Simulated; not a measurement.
# TlAlF5, PBE: a self-consistent calculation at fixed positions

Program: an electronic-structure code (development build), plane waves with its own PAW datasets. The cell is a known structure type with other elements put in, then strained and with its atoms displaced. It was generated, and needn't be a real material.

## Input

Lengths are in Å, energies in eV and positions fractional. Keys for the starting density, mixing and convergence are left out.

```yaml
crystal:
  lattice:
    - [0.003874, 0.014411, 3.82321]
    - [4.047129, -3.359097, 1.903086]
    - [4.031367, 3.344861, -1.894995]
  atoms:
    - { symbol: Tl, position: [0.004902, 0.998854, 0.977992] }
    - { symbol: Al, position: [0.937173, 0.559789, 0.478074] }
    - { symbol: F, position: [0.084692, 0.747497, 0.764633] }
    - { symbol: F, position: [0.004803, 0.28876, 0.269625] }
    - { symbol: F, position: [0.41201, 0.539533, 0.477922] }
    - { symbol: F, position: [0.714574, 0.788052, 0.212569] }
    - { symbol: F, position: [0.268377, 0.231219, 0.782593] }
kpoints:
  mp_grid: { grid: [5, 4, 4], shift: [0.0, 0.5, 0.0] }
magnetization:
  spin_polarized: false
scf:
  occupations: { method: fermi_dirac }
  lower_state_search: "off"
hamiltonian:
  pseudopotentials: { kind: paw }
  xc: pbe
basis:
  ecutwfc: 420
```

## Result

- Free energy: -16026.2517 eV per cell, -2289.4645 eV per atom (its zero depends on the PAW datasets)
- Energy extrapolated to zero smearing: -16026.2283 eV per cell
- Valence electrons: 51
- k-points at the start of the run: 40
- Spin: not polarised

Electrons near each atom are the smooth valence density's integral over a sphere (radii in Å: Tl 1.40, Al 1.40, F 0.96). The spheres may overlap, only waves up to 11 Å⁻¹ are summed, and the values aren't ionic charges.

| Atom | Electrons |
|---|---|
| Tl 1 | 11.38 |
| Al 2 | 3.70 |
| F 3 | 6.80 |
| F 4 | 6.69 |
| F 5 | 6.78 |
| F 6 | 6.79 |
| F 7 | 6.67 |

Long-wave Fourier components of the smooth valence density, as its integral over the cell times exp(-iG·r), in electrons:

| h k l | d, Å | Re | Im |
|---|---|---|---|
| 0 1 0 | 5.174 | 3.01 | 2.06 |
| 0 0 1 | 5.156 | 4.74 | 0.24 |
| 0 1 1 | 4.039 | 16.0 | 2.52 |
| 1 1 0 | 3.458 | 2.44 | 1.11 |
| 1 0 -1 | 3.453 | -2.25 | 1.13 |
| 0 1 -1 | 3.359 | 14.2 | -2.77 |
| 1 0 0 | 3.334 | 12.0 | -6.31 |
| 1 1 -1 | 3.312 | 10.6 | -5.44 |
| 0 2 0 | 2.587 | -8.42 | 0.88 |
| 0 0 2 | 2.578 | -8.29 | 4.91 |
| 1 1 1 | 2.571 | -9.41 | 3.33 |
| 1 -1 -1 | 2.571 | -8.53 | -3.59 |
| 1 2 0 | 2.566 | -9.65 | 4.51 |
| 1 0 -2 | 2.557 | -11.3 | -2.61 |

This state isn't known to be the ground state.
